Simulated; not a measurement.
# La4Mg2InGe4, BLYP: a self-consistent calculation at fixed positions

Program: an electronic-structure code (development build), plane waves with its own PAW datasets. The cell is a known structure type with other elements put in, at an estimated volume, with no exact symmetry. It was generated, and needn't be a real material.

## Input

Lengths are in Å, energies in eV and positions fractional. Keys for the starting density, mixing and convergence are left out.

```yaml
crystal:
  lattice:
    - [0.030106, 4.34587748, 0.04371822]
    - [7.63741127, -2.11761948, -0.18625534]
    - [2.24327956, -0.05461759, -6.71565652]
  atoms:
    - { symbol: La, position: [0.339947, 0.694753, 0.947707] }
    - { symbol: La, position: [0.652544, 0.30893, 0.057199] }
    - { symbol: La, position: [0.594384, 0.176687, 0.621144] }
    - { symbol: La, position: [0.409023, 0.833504, 0.371438] }
    - { symbol: Mg, position: [0.21325, 0.433874, 0.375682] }
    - { symbol: Mg, position: [0.781468, 0.560811, 0.628533] }
    - { symbol: In, position: [0.994423, 0.999425, 0.002404] }
    - { symbol: Ge, position: [0.066877, 0.129628, 0.338582] }
    - { symbol: Ge, position: [0.926949, 0.869626, 0.653797] }
    - { symbol: Ge, position: [0.219088, 0.425076, 0.714662] }
    - { symbol: Ge, position: [0.801353, 0.578763, 0.280637] }
kpoints:
  mp_grid: { grid: [4, 3, 3], shift: [0.5, 0.0, 0.5] }
magnetization:
  spin_polarized: false
scf:
  occupations: { method: gaussian, width: 0.1593 }
  lower_state_search: "off"
hamiltonian:
  pseudopotentials: { kind: paw }
  xc: blyp
basis:
  ecutwfc: 420
```

## Result

- Free energy: -51765.0186 eV per cell, -4705.9108 eV per atom (its zero depends on the PAW datasets)
- Energy extrapolated to zero smearing: -51764.9710 eV per cell
- Valence electrons: 133
- k-points at the start of the run: 18
- Spin: not polarised

Electrons near each atom are the smooth valence density's integral over a sphere (radii in Å: La 1.40, Mg 1.40, In 1.40, Ge 1.40). The spheres may overlap, only waves up to 11 Å⁻¹ are summed, and the values aren't ionic charges.

| Atom | Electrons |
|---|---|
| La 1 | 8.44 |
| La 2 | 8.44 |
| La 3 | 8.47 |
| La 4 | 8.48 |
| Mg 5 | 9.71 |
| Mg 6 | 9.70 |
| In 7 | 11.64 |
| Ge 8 | 13.39 |
| Ge 9 | 13.35 |
| Ge 10 | 13.45 |
| Ge 11 | 13.44 |

Long-wave Fourier components of the smooth valence density, as its integral over the cell times exp(-iG·r), in electrons:

| h k l | d, Å | Re | Im |
|---|---|---|---|
| 0 1 0 | 7.205 | -8.44 | -0.13 |
| 0 0 1 | 6.665 | -16.7 | -0.96 |
| 0 1 1 | 6.006 | 3.02 | -0.47 |
| 0 1 -1 | 4.232 | 11.5 | 1.36 |
| 1 0 0 | 4.183 | 22.0 | 0.37 |
| 1 -1 0 | 4.137 | 20.4 | -0.11 |
| 0 2 1 | 3.741 | -22.9 | -0.61 |
| 1 -1 -1 | 3.715 | -1.84 | -1.15 |
| 1 0 1 | 3.674 | -3.70 | -1.62 |
| 0 2 0 | 3.603 | 16.5 | 0.70 |
| 0 1 2 | 3.509 | 18.7 | 0.64 |
| 1 0 -1 | 3.425 | -5.46 | 1.71 |
| 1 -1 1 | 3.344 | -6.85 | 0.90 |
| 0 0 2 | 3.332 | -11.9 | -1.43 |

This state isn't known to be the ground state.
